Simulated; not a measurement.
# TiO3Ca, PBE: a self-consistent calculation at fixed positions

Program: an electronic-structure code (development build), plane waves with its own PAW datasets. The cell is a known structure type with other elements put in, then strained and with its atoms displaced. It was generated, and needn't be a real material.

## Input

Lengths are in Å, energies in eV and positions fractional. Keys for the starting density, mixing and convergence are left out.

```yaml
crystal:
  lattice:
    - [3.805408, -0.119586, 0.016704]
    - [-0.119586, 3.748, -0.054778]
    - [0.016704, -0.054778, 3.711756]
  atoms:
    - { symbol: Ti, position: [0.493153, 0.494351, 0.50123] }
    - { symbol: O, position: [0.500021, 0.486349, 0.979127] }
    - { symbol: O, position: [0.002136, 0.497094, 0.485427] }
    - { symbol: O, position: [0.494306, 0.009448, 0.502066] }
    - { symbol: Ca, position: [0.011073, 0.008796, 0.000488] }
kpoints:
  mp_grid: { grid: [5, 5, 5], shift: [0.5, 0.5, 0.0] }
magnetization:
  spin_polarized: false
scf:
  occupations: { method: fermi_dirac, width: 0.0291 }
  lower_state_search: "off"
hamiltonian:
  pseudopotentials: { kind: paw }
  xc: pbe
basis:
  ecutwfc: 420
```

## Result

- Free energy: -6026.2372 eV per cell, -1205.2474 eV per atom (its zero depends on the PAW datasets)
- Energy extrapolated to zero smearing: -6026.2372 eV per cell
- Valence electrons: 40
- k-points at the start of the run: 63
- Spin: not polarised

Electrons near each atom are the smooth valence density's integral over a sphere (radii in Å: Ti 1.40, O 0.95, Ca 1.40). The spheres may overlap, only waves up to 11 Å⁻¹ are summed, and the values aren't ionic charges.

| Atom | Electrons |
|---|---|
| Ti 1 | 12.98 |
| O 2 | 5.84 |
| O 3 | 5.80 |
| O 4 | 5.82 |
| Ca 5 | 8.45 |

Long-wave Fourier components of the smooth valence density, as the integral over the cell of the density times exp(-iG·r), in electrons:

| h k l | d, Å | Re | Im |
|---|---|---|---|
| 1 0 0 | 3.800 | -6.88 | -1.09 |
| 0 1 0 | 3.741 | -6.83 | -1.50 |
| 0 0 1 | 3.711 | -6.84 | 0.31 |
| 1 -1 0 | 2.754 | 7.63 | -0.66 |
| 0 1 -1 | 2.674 | 7.40 | 0.11 |
| 1 0 1 | 2.665 | 7.43 | -0.92 |
| 1 0 -1 | 2.645 | 7.38 | 1.20 |
| 0 1 1 | 2.597 | 7.28 | -0.25 |
| 1 1 0 | 2.586 | 7.11 | 0.32 |
| 1 -1 1 | 2.240 | 9.29 | 0.61 |
| 1 -1 -1 | 2.184 | 8.88 | -0.93 |
| 1 1 -1 | 2.136 | 8.71 | -1.42 |
| 1 1 1 | 2.107 | 8.45 | 0.05 |
| 2 0 0 | 1.900 | 16.3 | 0.05 |

This state isn't known to be the ground state.
